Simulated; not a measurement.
# Ru3B2Ce, r2SCAN: a self-consistent calculation at fixed positions

Program: an electronic-structure code (development build), plane waves with its own PAW datasets. The cell matches entry 1510974 of the Crystallography Open Database, at 1.006 times its volume per atom.

## Input

Lengths are in Å, energies in eV and positions fractional. Keys for the starting density, mixing and convergence are left out.

```yaml
crystal:
  lattice:
    - [5.53728419, 0.0, 0.0]
    - [-2.76864209, 4.79542636, 0.0]
    - [0.0, 0.0, 2.99656541]
  atoms:
    - { symbol: Ru, position: [0.5, 0.0, 0.5] }
    - { symbol: Ru, position: [0.5, 0.5, 0.5] }
    - { symbol: Ru, position: [0.0, 0.5, 0.5] }
    - { symbol: B, position: [0.3333, 0.6667, 0.0] }
    - { symbol: B, position: [0.6666, 0.3333, 0.0] }
    - { symbol: Ce, position: [0.0, 0.0, 0.0] }
kpoints:
  mp_grid: { grid: [4, 4, 6], shift: [0.0, 0.0, 0.5] }
magnetization:
  spin_polarized: false
scf:
  occupations: { method: fermi_dirac }
hamiltonian:
  pseudopotentials: { kind: paw }
  xc: r2scan
basis:
  ecutwfc: 500
```

## Result

- Free energy: -24578.2093 eV per cell, -4096.3682 eV per atom (its zero depends on the PAW datasets)
- Energy extrapolated to zero smearing: -24578.1278 eV per cell
- Valence electrons: 66
- k-points at the start of the run: 21
- Spin: not polarised

Electrons near each atom are the smooth valence density's integral over a sphere (radii in Å: Ru 1.40, B 1.15, Ce 1.40). The spheres may overlap, only waves up to 11 Å⁻¹ are summed, and the values aren't ionic charges.

| Atom | Electrons |
|---|---|
| Ru 1 | 15.54 |
| Ru 2 | 15.54 |
| Ru 3 | 15.54 |
| B 4 | 3.17 |
| B 5 | 3.17 |
| Ce 6 | 9.45 |

Long-wave Fourier components of the smooth valence density, as its integral over the cell times exp(-iG·r), in electrons:

| h k l | d, Å | Re | Im |
|---|---|---|---|
| 1 0 0 | 4.795 | -7.24 | 0.00 |
| 1 -1 0 | 4.795 | -7.24 | 0.00 |
| 0 1 0 | 4.795 | -7.24 | 0.00 |
| 0 0 1 | 2.997 | -21.6 | 0.00 |
| 2 -1 0 | 2.769 | -2.85 | 0.00 |
| 1 1 0 | 2.769 | -2.85 | 0.00 |
| 1 -2 0 | 2.769 | -2.85 | 0.00 |
| 1 0 1 | 2.541 | 10.3 | 0.00 |
| 1 0 -1 | 2.541 | 10.3 | 0.00 |
| 1 -1 1 | 2.541 | 10.3 | 0.00 |
| 1 -1 -1 | 2.541 | 10.3 | 0.00 |
| 0 1 1 | 2.541 | 10.3 | 0.00 |
| 0 1 -1 | 2.541 | 10.3 | 0.00 |
| 2 0 0 | 2.398 | 24.4 | 0.00 |

This state isn't known to be the ground state.
